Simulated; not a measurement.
# CH3, r2SCAN: a self-consistent calculation at fixed positions

Program: an electronic-structure code (development build), plane waves with its own PAW datasets. The system is an isolated atom, molecule or cluster in a periodic box.

## Input

Lengths are in Å, energies in eV and positions fractional. Keys for the starting density, mixing and convergence are left out.

```yaml
crystal:
  lattice:
    - [9.517841, 0.0, 0.0]
    - [0.0, 8.016902, 0.0]
    - [0.0, 0.0, 9.950441]
  atoms:
    - { symbol: C, position: [0.532138906, 0.534744602, 0.516667731], spin: 1.0 }
    - { symbol: H, position: [0.418690278, 0.53288281, 0.534666825] }
    - { symbol: H, position: [0.553987553, 0.484039446, 0.412914172] }
    - { symbol: H, position: [0.581309722, 0.465255398, 0.587085828] }
kpoints:
  mp_grid: { grid: [1, 1, 1], shift: [0.0, 0.0, 0.0] }
magnetization:
  spin_polarized: true
scf:
  occupations: { method: fermi_dirac, width: 0.0952 }
hamiltonian:
  pseudopotentials: { kind: paw }
  xc: r2scan
basis:
  ecutwfc: 500
```

## Result

- Free energy: -297.9623 eV per cell, -74.4906 eV per atom (its zero depends on the PAW datasets)
- Energy extrapolated to zero smearing: -297.9623 eV per cell
- Valence electrons: 7
- k-points at the start of the run: 1
- Spin: collinear
- Total spin moment of the cell: about 1.0 μB

Electrons near each atom are the smooth valence density's integral over a sphere (radii in Å: C 1.06, H 0.66). The spheres may overlap, only waves up to 11 Å⁻¹ are summed, and the values aren't ionic charges. The spin moments are the program's own, from other spheres that don't overlap.

| Atom | Electrons | Spin moment, μB |
|---|---|---|
| C 1 | 4.23 | 0.15 |
| H 2 | 0.87 | 0.00 |
| H 3 | 0.83 | 0.00 |
| H 4 | 0.98 | 0.00 |

Long-wave Fourier components of the smooth valence density, as its integral over the cell times exp(-iG·r), in electrons:

| h k l | d, Å | Re | Im |
|---|---|---|---|
| 0 0 1 | 9.950 | -6.38 | 0.60 |
| 1 0 0 | 9.518 | -6.29 | 1.09 |
| 0 1 0 | 8.017 | -6.35 | 0.77 |
| 1 0 1 | 6.878 | 5.68 | -1.46 |
| 1 0 -1 | 6.878 | 5.79 | -0.44 |
| 0 1 1 | 6.243 | 5.72 | -1.28 |
| 0 1 -1 | 6.243 | 5.86 | -0.20 |
| 1 1 0 | 6.132 | 5.74 | -1.70 |
| 1 -1 0 | 6.132 | 5.69 | -0.29 |
| 1 1 1 | 5.220 | -5.12 | 2.04 |
| 1 1 -1 | 5.220 | -5.36 | 1.06 |
| 1 -1 1 | 5.220 | -5.22 | 0.61 |
| 1 -1 -1 | 5.220 | -5.18 | -0.25 |
| 0 0 2 | 4.975 | 4.81 | -1.03 |

This state isn't known to be the ground state.
